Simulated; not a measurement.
# Mn2Br4, a composed functional: a self-consistent calculation at fixed positions

Program: an electronic-structure code (development build), plane waves with its own PAW datasets. The cell is disordered. It was generated, and needn't be a real material.

## Input

Lengths are in Å, energies in eV and positions fractional. Keys for the starting density, mixing and convergence are left out.

```yaml
crystal:
  lattice:
    - [5.299448, 0.905315, 0.187204]
    - [0.015976, 5.477245, 0.86662]
    - [-0.274619, 0.521588, 5.501127]
  atoms:
    - { symbol: Mn, position: [0.902195, 0.986647, 0.971155] }
    - { symbol: Mn, position: [0.391065, 0.586637, 0.517749] }
    - { symbol: Br, position: [0.624228, 0.556556, 0.025833] }
    - { symbol: Br, position: [0.402311, 0.116211, 0.202099] }
    - { symbol: Br, position: [0.915153, 0.181447, 0.422889] }
    - { symbol: Br, position: [0.387959, 0.038658, 0.720773] }
kpoints:
  mp_grid: { grid: [4, 4, 4], shift: [0.5, 0.0, 0.5] }
magnetization:
  spin_polarized: false
scf:
  occupations: { method: fermi_dirac, width: 0.0124 }
  lower_state_search: "off"
hamiltonian:
  pseudopotentials: { kind: paw }
  xc: { exchange: r2scan, correlation: pbe }
basis:
  ecutwfc: 500
```

## Result

- Free energy: -18967.0353 eV per cell, -3161.1725 eV per atom (its zero depends on the PAW datasets)
- Energy extrapolated to zero smearing: -18967.0327 eV per cell
- Valence electrons: 58
- k-points at the start of the run: 32
- Spin: not polarised

Electrons near each atom are the smooth valence density's integral over a sphere (radii in Å: Mn 1.40, Br 1.40). The spheres may overlap, only waves up to 11 Å⁻¹ are summed, and the values aren't ionic charges.

| Atom | Electrons |
|---|---|
| Mn 1 | 13.64 |
| Mn 2 | 13.64 |
| Br 3 | 6.12 |
| Br 4 | 6.09 |
| Br 5 | 6.12 |
| Br 6 | 6.08 |

Long-wave Fourier components of the smooth valence density, as its integral over the cell times exp(-iG·r), in electrons:

| h k l | d, Å | Re | Im |
|---|---|---|---|
| 0 0 1 | 5.354 | 1.03 | 0.58 |
| 1 0 0 | 5.292 | -7.00 | -0.66 |
| 0 1 0 | 5.284 | 8.13 | 0.02 |
| 0 1 1 | 4.348 | 12.1 | 1.31 |
| 1 1 0 | 4.129 | 18.3 | 1.41 |
| 1 0 -1 | 3.849 | 10.6 | 15.1 |
| 1 0 1 | 3.684 | 13.2 | 14.1 |
| 1 1 1 | 3.562 | -5.35 | 5.98 |
| 1 -1 0 | 3.443 | 13.4 | 12.0 |
| 0 1 -1 | 3.361 | 19.2 | -2.78 |
| 1 -1 -1 | 3.188 | 10.0 | -10.1 |
| 1 1 -1 | 3.039 | -2.73 | 2.82 |
| 0 0 2 | 2.677 | 17.8 | 0.28 |
| 0 1 2 | 2.675 | -2.33 | 11.9 |

This state isn't known to be the ground state.
